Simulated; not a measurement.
# PdRb2Cl6, PBE: a self-consistent calculation at fixed positions

Program: an electronic-structure code (development build), plane waves with its own PAW datasets. The cell matches entry 1010889 of the Crystallography Open Database, at 0.988 times its volume per atom.

## Input

Lengths are in Å, energies in eV and positions fractional. Keys for the starting density, mixing and convergence are left out.

```yaml
crystal:
  lattice:
    - [0.0, 4.975441, 4.975441]
    - [4.975441, 0.0, 4.975441]
    - [4.975441, 4.975441, 0.0]
  atoms:
    - { symbol: Pd, position: [0.0, 0.0, 0.0] }
    - { symbol: Rb, position: [0.25, 0.25, 0.25] }
    - { symbol: Rb, position: [0.75, 0.75, 0.75] }
    - { symbol: Cl, position: [0.76, 0.24, 0.24] }
    - { symbol: Cl, position: [0.24, 0.76, 0.24] }
    - { symbol: Cl, position: [0.24, 0.76, 0.76] }
    - { symbol: Cl, position: [0.76, 0.24, 0.76] }
    - { symbol: Cl, position: [0.24, 0.24, 0.76] }
    - { symbol: Cl, position: [0.76, 0.76, 0.24] }
kpoints:
  mp_grid: { grid: [3, 3, 3], shift: [0.0, 0.0, 0.0] }
magnetization:
  spin_polarized: false
scf:
  occupations: { method: fermi_dirac }
  lower_state_search: "off"
hamiltonian:
  pseudopotentials: { kind: paw }
  xc: pbe
basis:
  ecutwfc: 420
```

## Result

- Free energy: -19995.1179 eV per cell, -2221.6798 eV per atom (its zero depends on the PAW datasets)
- Energy extrapolated to zero smearing: -19995.1160 eV per cell
- Valence electrons: 78
- k-points at the start of the run: 4
- Spin: not polarised

Electrons near each atom are the smooth valence density's integral over a sphere (radii in Å: Pd 1.40, Rb 1.40, Cl 1.28). The spheres may overlap, only waves up to 11 Å⁻¹ are summed, and the values aren't ionic charges.

| Atom | Electrons |
|---|---|
| Pd 1 | 17.28 |
| Rb 2 | 7.44 |
| Rb 3 | 7.44 |
| Cl 4 | 6.16 |
| Cl 5 | 6.16 |
| Cl 6 | 6.16 |
| Cl 7 | 6.16 |
| Cl 8 | 6.16 |
| Cl 9 | 6.16 |

Long-wave Fourier components of the smooth valence density, as its integral over the cell times exp(-iG·r), in electrons:

| h k l | d, Å | Re | Im |
|---|---|---|---|
| 0 0 1 | 5.745 | 17.8 | 0.00 |
| 0 1 0 | 5.745 | 17.8 | 0.00 |
| 1 0 0 | 5.745 | 17.8 | 0.00 |
| 1 1 1 | 5.745 | 17.8 | 0.00 |
| 0 1 1 | 4.975 | 13.0 | 0.00 |
| 1 0 1 | 4.975 | 13.0 | 0.00 |
| 1 1 0 | 4.975 | 13.0 | 0.00 |
| 0 1 -1 | 3.518 | 14.2 | 0.00 |
| 1 0 -1 | 3.518 | 14.2 | 0.00 |
| 1 1 2 | 3.518 | 14.2 | 0.00 |
| 1 2 1 | 3.518 | 14.2 | 0.00 |
| 1 -1 0 | 3.518 | 14.2 | 0.00 |
| 2 1 1 | 3.518 | 14.2 | 0.00 |
| 0 1 2 | 3.000 | 11.0 | 0.00 |

This state isn't known to be the ground state.
